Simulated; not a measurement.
# RbZn4Se3, r2SCAN: a self-consistent calculation at fixed positions

Program: an electronic-structure code (development build), plane waves with its own PAW datasets. The cell is a known structure type with other elements put in, then strained and with its atoms displaced. It was generated, and needn't be a real material.

## Input

Lengths are in Å, energies in eV and positions fractional. Keys for the starting density, mixing and convergence are left out.

```yaml
crystal:
  lattice:
    - [4.057102, -0.029896, -0.039986]
    - [-0.029896, 4.109202, 0.057863]
    - [-0.099183, 0.143528, 10.471617]
  atoms:
    - { symbol: Rb, position: [0.056985, 0.036063, 0.493714] }
    - { symbol: Zn, position: [0.019783, 0.477212, 0.14873] }
    - { symbol: Zn, position: [0.470323, 0.952689, 0.177656] }
    - { symbol: Zn, position: [0.038104, 0.474232, 0.841655] }
    - { symbol: Zn, position: [0.493665, 0.974114, 0.850187] }
    - { symbol: Se, position: [0.465384, 0.531442, 0.284834] }
    - { symbol: Se, position: [0.525393, 0.471717, 0.70672] }
    - { symbol: Se, position: [0.979886, 0.018745, 0.022956] }
kpoints:
  mp_grid: { grid: [5, 5, 2], shift: [0.0, 0.5, 0.0] }
magnetization:
  spin_polarized: false
scf:
  occupations: { method: fermi_dirac }
  lower_state_search: "off"
hamiltonian:
  pseudopotentials: { kind: paw }
  xc: r2scan
basis:
  ecutwfc: 500
```

## Result

- Free energy: -33015.8750 eV per cell, -4126.9844 eV per atom (its zero depends on the PAW datasets)
- Energy extrapolated to zero smearing: -33015.8122 eV per cell
- Valence electrons: 105
- k-points at the start of the run: 26
- Spin: not polarised

Electrons near each atom are the smooth valence density's integral over a sphere (radii in Å: Rb 1.40, Zn 1.40, Se 1.40). The spheres may overlap, only waves up to 11 Å⁻¹ are summed, and the values aren't ionic charges.

| Atom | Electrons |
|---|---|
| Rb 1 | 7.47 |
| Zn 2 | 11.55 |
| Zn 3 | 11.77 |
| Zn 4 | 11.28 |
| Zn 5 | 11.23 |
| Se 6 | 15.50 |
| Se 7 | 15.18 |
| Se 8 | 15.22 |

Long-wave Fourier components of the smooth valence density, as its integral over the cell times exp(-iG·r), in electrons:

| h k l | d, Å | Re | Im |
|---|---|---|---|
| 0 0 1 | 10.467 | 24.6 | -3.34 |
| 0 0 2 | 5.234 | -21.5 | -3.46 |
| 0 1 0 | 4.108 | -7.39 | -1.04 |
| 1 0 0 | 4.056 | -7.44 | -6.81 |
| 0 1 1 | 3.860 | 17.5 | -2.43 |
| 1 0 -1 | 3.807 | 18.8 | 1.63 |
| 0 1 -1 | 3.788 | 6.15 | 3.10 |
| 1 0 1 | 3.758 | 9.41 | -0.56 |
| 0 0 3 | 3.489 | -13.1 | -1.07 |
| 0 1 2 | 3.275 | 31.9 | -3.55 |
| 1 0 -2 | 3.236 | 34.2 | 6.60 |
| 0 1 -2 | 3.189 | 34.7 | -3.84 |
| 1 0 2 | 3.177 | 38.9 | -1.09 |
| 1 -1 0 | 2.907 | 2.09 | 10.2 |

This state isn't known to be the ground state.
